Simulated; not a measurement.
# Ca4Si4Mg4, a composed functional: a self-consistent calculation at fixed positions

Program: an electronic-structure code (development build), plane waves with its own PAW datasets. The cell matches entry 4000953 of the Crystallography Open Database, at 1.029 times its volume per atom.

## Input

Lengths are in Å, energies in eV and positions fractional. Keys for the starting density, mixing and convergence are left out.

```yaml
crystal:
  lattice:
    - [7.511222, 0.0, 0.0]
    - [0.0, 4.451618, 0.0]
    - [0.0, 0.0, 8.370253]
  atoms:
    - { symbol: Ca, position: [0.01955, 0.25, 0.68067] }
    - { symbol: Ca, position: [0.48045, 0.75, 0.18067] }
    - { symbol: Ca, position: [0.51955, 0.25, 0.81933] }
    - { symbol: Ca, position: [0.98045, 0.75, 0.31933] }
    - { symbol: Si, position: [0.27059, 0.25, 0.3856] }
    - { symbol: Si, position: [0.22941, 0.75, 0.8856] }
    - { symbol: Si, position: [0.77059, 0.25, 0.1144] }
    - { symbol: Si, position: [0.72941, 0.75, 0.6144] }
    - { symbol: Mg, position: [0.14414, 0.25, 0.06382] }
    - { symbol: Mg, position: [0.35586, 0.75, 0.56382] }
    - { symbol: Mg, position: [0.64414, 0.25, 0.43618] }
    - { symbol: Mg, position: [0.85586, 0.75, 0.93618] }
kpoints:
  mp_grid: { grid: [3, 4, 2], shift: [0.5, 0.0, 0.0] }
magnetization:
  spin_polarized: false
scf:
  occupations: { method: fermi_dirac, width: 0.0705 }
  lower_state_search: "off"
hamiltonian:
  pseudopotentials: { kind: paw }
  xc: { exchange: { rpbe: 0.5, rpw86: 0.5 }, correlation: lda }
basis:
  ecutwfc: 420
```

## Result

- Free energy: -17804.2148 eV per cell, -1483.6846 eV per atom (its zero depends on the PAW datasets)
- Energy extrapolated to zero smearing: -17804.2100 eV per cell
- Valence electrons: 96
- k-points at the start of the run: 12
- Spin: not polarised

Electrons near each atom are the smooth valence density's integral over a sphere (radii in Å: Ca 1.40, Si 1.40, Mg 1.40). The spheres may overlap, only waves up to 11 Å⁻¹ are summed, and the values aren't ionic charges.

| Atom | Electrons |
|---|---|
| Ca 1 | 8.44 |
| Ca 2 | 8.44 |
| Ca 3 | 8.44 |
| Ca 4 | 8.44 |
| Si 5 | 3.32 |
| Si 6 | 3.32 |
| Si 7 | 3.32 |
| Si 8 | 3.32 |
| Mg 9 | 8.97 |
| Mg 10 | 8.97 |
| Mg 11 | 8.97 |
| Mg 12 | 8.97 |

Long-wave Fourier components of the smooth valence density, as its integral over the cell times exp(-iG·r), in electrons:

| h k l | d, Å | Re | Im |
|---|---|---|---|
| 1 0 1 | 5.590 | 7.55 | 0.00 |
| 1 0 -1 | 5.590 | 7.55 | 0.00 |
| 0 0 2 | 4.185 | 5.61 | 0.00 |
| 0 1 1 | 3.930 | 6.66 | 0.00 |
| 0 1 -1 | 3.930 | -6.66 | 0.00 |
| 2 0 0 | 3.756 | 10.6 | 0.00 |
| 1 0 2 | 3.656 | -12.3 | 0.00 |
| 1 0 -2 | 3.656 | 12.3 | 0.00 |
| 1 1 1 | 3.482 | -15.5 | 0.00 |
| 1 1 -1 | 3.482 | -15.5 | 0.00 |
| 1 -1 1 | 3.482 | 15.5 | 0.00 |
| 1 -1 -1 | 3.482 | 15.5 | 0.00 |
| 2 0 1 | 3.426 | -4.68 | 0.00 |
| 2 0 -1 | 3.426 | 4.68 | 0.00 |

This state isn't known to be the ground state.
